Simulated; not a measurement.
# Au2Ag2Te4, a composed functional: a self-consistent calculation at fixed positions

Program: an electronic-structure code (development build), plane waves with its own PAW datasets. The cell is strained, with displaced atoms. It was generated, and needn't be a real material.

## Input

Lengths are in Å, energies in eV and positions fractional. Keys for the starting density, mixing and convergence are left out.

```yaml
crystal:
  lattice:
    - [5.006953, -0.064957, 0.037239]
    - [-0.05602, 4.433887, -0.055316]
    - [0.05912, -0.093161, 7.26026]
  atoms:
    - { symbol: Au, position: [0.037076, 0.943781, 0.006302] }
    - { symbol: Au, position: [0.963395, 0.03062, 0.486318] }
    - { symbol: Ag, position: [0.505424, 0.497989, 0.035147] }
    - { symbol: Ag, position: [0.520571, 0.510907, 0.493341] }
    - { symbol: Te, position: [0.667907, 0.000929, 0.261051] }
    - { symbol: Te, position: [0.397416, 0.048201, 0.735673] }
    - { symbol: Te, position: [0.133315, 0.489839, 0.225084] }
    - { symbol: Te, position: [0.849347, 0.496736, 0.739768] }
kpoints:
  mp_grid: { grid: [4, 4, 3], shift: [0.5, 0.0, 0.0] }
magnetization:
  spin_polarized: false
scf:
  occupations: { method: fermi_dirac, width: 0.0791 }
  lower_state_search: "off"
hamiltonian:
  pseudopotentials: { kind: paw }
  xc: { exchange: { rpbe: 0.5, pbe: 0.5 }, correlation: vwn5 }
basis:
  ecutwfc: 420
```

## Result

- Free energy: -69964.6968 eV per cell, -8745.5871 eV per atom (its zero depends on the PAW datasets)
- Energy extrapolated to zero smearing: -69964.6529 eV per cell
- Valence electrons: 140
- k-points at the start of the run: 24
- Spin: not polarised

Electrons near each atom are the smooth valence density's integral over a sphere (radii in Å: Au 1.40, Ag 1.40, Te 1.40). The spheres may overlap, only waves up to 11 Å⁻¹ are summed, and the values aren't ionic charges.

| Atom | Electrons |
|---|---|
| Au 1 | 18.08 |
| Au 2 | 18.29 |
| Ag 3 | 18.44 |
| Ag 4 | 18.36 |
| Te 5 | 14.64 |
| Te 6 | 14.24 |
| Te 7 | 14.46 |
| Te 8 | 14.33 |

Long-wave Fourier components of the smooth valence density, as its integral over the cell times exp(-iG·r), in electrons:

| h k l | d, Å | Re | Im |
|---|---|---|---|
| 0 0 1 | 7.258 | -1.32 | -6.61 |
| 1 0 0 | 5.005 | -1.99 | 6.90 |
| 0 1 0 | 4.432 | -2.73 | -1.53 |
| 1 0 1 | 4.150 | 1.71 | -12.5 |
| 1 0 -1 | 4.092 | 2.88 | -7.80 |
| 0 1 -1 | 3.825 | -5.75 | 5.04 |
| 0 1 1 | 3.741 | -0.26 | 7.85 |
| 0 0 2 | 3.629 | 11.3 | -8.82 |
| 1 -1 0 | 3.361 | 25.9 | -2.86 |
| 1 1 0 | 3.277 | 24.3 | 3.27 |
| 1 -1 1 | 3.084 | 30.3 | -14.9 |
| 1 -1 -1 | 3.016 | -31.6 | -4.09 |
| 1 1 -1 | 2.997 | -25.2 | 12.1 |
| 1 1 1 | 2.977 | 25.7 | -3.27 |

This state isn't known to be the ground state.
